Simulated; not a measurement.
# Sn2S4, a composed functional: a self-consistent calculation at fixed positions

Program: an electronic-structure code (development build), plane waves with its own PAW datasets. The cell is strained, with displaced atoms. It was generated, and needn't be a real material.

## Input

Lengths are in Å, energies in eV and positions fractional. Keys for the starting density, mixing and convergence are left out.

```yaml
crystal:
  lattice:
    - [5.35712, 2.970371, 0.051651]
    - [-1.863878, 3.105768, -0.012789]
    - [3.659694, -0.061843, 5.300566]
  atoms:
    - { symbol: Sn, position: [0.967468, 0.975323, 0.030242] }
    - { symbol: Sn, position: [0.532978, 0.397138, 0.968255] }
    - { symbol: S, position: [0.197879, 0.106312, 0.268751] }
    - { symbol: S, position: [0.718218, 0.523176, 0.284543] }
    - { symbol: S, position: [0.31697, 0.324448, 0.717513] }
    - { symbol: S, position: [0.820324, 0.818312, 0.722144] }
kpoints:
  mp_grid: { grid: [4, 5, 4], shift: [0.0, 0.0, 0.5] }
magnetization:
  spin_polarized: false
scf:
  occupations: { method: fermi_dirac, width: 0.027 }
  lower_state_search: "off"
hamiltonian:
  pseudopotentials: { kind: paw }
  xc: { exchange: r2scan, correlation: pbe }
basis:
  ecutwfc: 500
```

## Result

- Free energy: -15701.5374 eV per cell, -2616.9229 eV per atom (its zero depends on the PAW datasets)
- Energy extrapolated to zero smearing: -15701.5374 eV per cell
- Valence electrons: 52
- k-points at the start of the run: 40
- Spin: not polarised

Electrons near each atom are the smooth valence density's integral over a sphere (radii in Å: Sn 1.40, S 1.32). The spheres may overlap, only waves up to 11 Å⁻¹ are summed, and the values aren't ionic charges.

| Atom | Electrons |
|---|---|
| Sn 1 | 12.48 |
| Sn 2 | 12.31 |
| S 3 | 5.41 |
| S 4 | 5.60 |
| S 5 | 5.37 |
| S 6 | 5.52 |

Long-wave Fourier components of the smooth valence density, as its integral over the cell times exp(-iG·r), in electrons:

| h k l | d, Å | Re | Im |
|---|---|---|---|
| 1 0 1 | 5.332 | 0.20 | -0.59 |
| 0 0 1 | 5.268 | 18.8 | 0.07 |
| 1 0 0 | 5.254 | 0.65 | 4.52 |
| 0 1 -1 | 3.431 | 2.42 | -1.19 |
| 0 1 0 | 3.416 | 0.92 | -5.49 |
| 1 -1 1 | 3.164 | 9.10 | -3.21 |
| 1 1 0 | 3.070 | 10.9 | 5.27 |
| 1 0 2 | 3.069 | -1.07 | -2.95 |
| 2 0 1 | 3.061 | 10.7 | 0.80 |
| 1 0 -1 | 3.024 | 0.03 | 6.54 |
| 1 -1 2 | 2.730 | 8.12 | -3.46 |
| 1 -1 0 | 2.695 | 18.9 | -8.31 |
| 2 0 2 | 2.666 | 22.3 | -1.07 |
| 1 1 1 | 2.656 | 6.27 | 3.59 |

This state isn't known to be the ground state.
